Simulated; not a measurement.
# Os4Se8, PBE: a self-consistent calculation at fixed positions

Program: an electronic-structure code (development build), plane waves with its own PAW datasets. The cell is strained, with displaced atoms. It was generated, and needn't be a real material.

## Input

Lengths are in Å, energies in eV and positions fractional. Keys for the starting density, mixing and convergence are left out.

```yaml
crystal:
  lattice:
    - [5.98553, 0.001642, -0.060539]
    - [0.001642, 6.13575, 0.057617]
    - [-0.060539, 0.057617, 5.786892]
  atoms:
    - { symbol: Os, position: [0.997473, 0.97247, 0.000736] }
    - { symbol: Os, position: [0.5388, 0.990668, 0.502406] }
    - { symbol: Os, position: [0.497577, 0.472554, 0.010303] }
    - { symbol: Os, position: [0.02502, 0.501271, 0.495821] }
    - { symbol: Se, position: [0.377504, 0.351128, 0.375481] }
    - { symbol: Se, position: [0.11661, 0.649441, 0.850283] }
    - { symbol: Se, position: [0.897658, 0.110582, 0.615413] }
    - { symbol: Se, position: [0.591211, 0.898343, 0.114325] }
    - { symbol: Se, position: [0.607776, 0.572046, 0.621376] }
    - { symbol: Se, position: [0.889763, 0.343445, 0.128107] }
    - { symbol: Se, position: [0.120534, 0.900648, 0.363595] }
    - { symbol: Se, position: [0.354571, 0.129526, 0.843056] }
kpoints:
  mp_grid: { grid: [3, 3, 3], shift: [0.0, 0.0, 0.0] }
magnetization:
  spin_polarized: false
scf:
  occupations: { method: fermi_dirac }
  lower_state_search: "off"
hamiltonian:
  pseudopotentials: { kind: paw }
  xc: pbe
basis:
  ecutwfc: 420
```

## Result

- Free energy: -89288.9331 eV per cell, -7440.7444 eV per atom (its zero depends on the PAW datasets)
- Energy extrapolated to zero smearing: -89288.9011 eV per cell
- Valence electrons: 192
- k-points at the start of the run: 14
- Spin: not polarised

Electrons near each atom are the smooth valence density's integral over a sphere (radii in Å: Os 1.40, Se 1.40). The spheres may overlap, only waves up to 11 Å⁻¹ are summed, and the values aren't ionic charges.

| Atom | Electrons |
|---|---|
| Os 1 | 15.33 |
| Os 2 | 15.10 |
| Os 3 | 14.98 |
| Os 4 | 15.04 |
| Se 5 | 15.47 |
| Se 6 | 15.43 |
| Se 7 | 15.44 |
| Se 8 | 15.24 |
| Se 9 | 15.23 |
| Se 10 | 15.23 |
| Se 11 | 15.44 |
| Se 12 | 15.30 |

Long-wave Fourier components of the smooth valence density, as its integral over the cell times exp(-iG·r), in electrons:

| h k l | d, Å | Re | Im |
|---|---|---|---|
| 0 1 0 | 6.135 | 6.07 | -7.31 |
| 1 0 0 | 5.985 | 1.54 | -4.96 |
| 0 0 1 | 5.785 | -3.46 | 1.08 |
| 1 1 0 | 4.286 | 6.33 | 5.31 |
| 1 -1 0 | 4.282 | 3.50 | -3.09 |
| 0 1 1 | 4.250 | -0.66 | -0.20 |
| 1 0 -1 | 4.203 | -2.33 | -0.94 |
| 0 1 -1 | 4.169 | 6.20 | 6.18 |
| 1 0 1 | 4.117 | 2.05 | 0.49 |
| 1 -1 -1 | 3.489 | -1.23 | -5.25 |
| 1 1 -1 | 3.446 | 10.5 | -2.25 |
| 1 1 1 | 3.442 | 5.57 | -0.32 |
| 1 -1 1 | 3.396 | 8.93 | -0.44 |
| 0 2 0 | 3.067 | 40.1 | 7.99 |

This state isn't known to be the ground state.
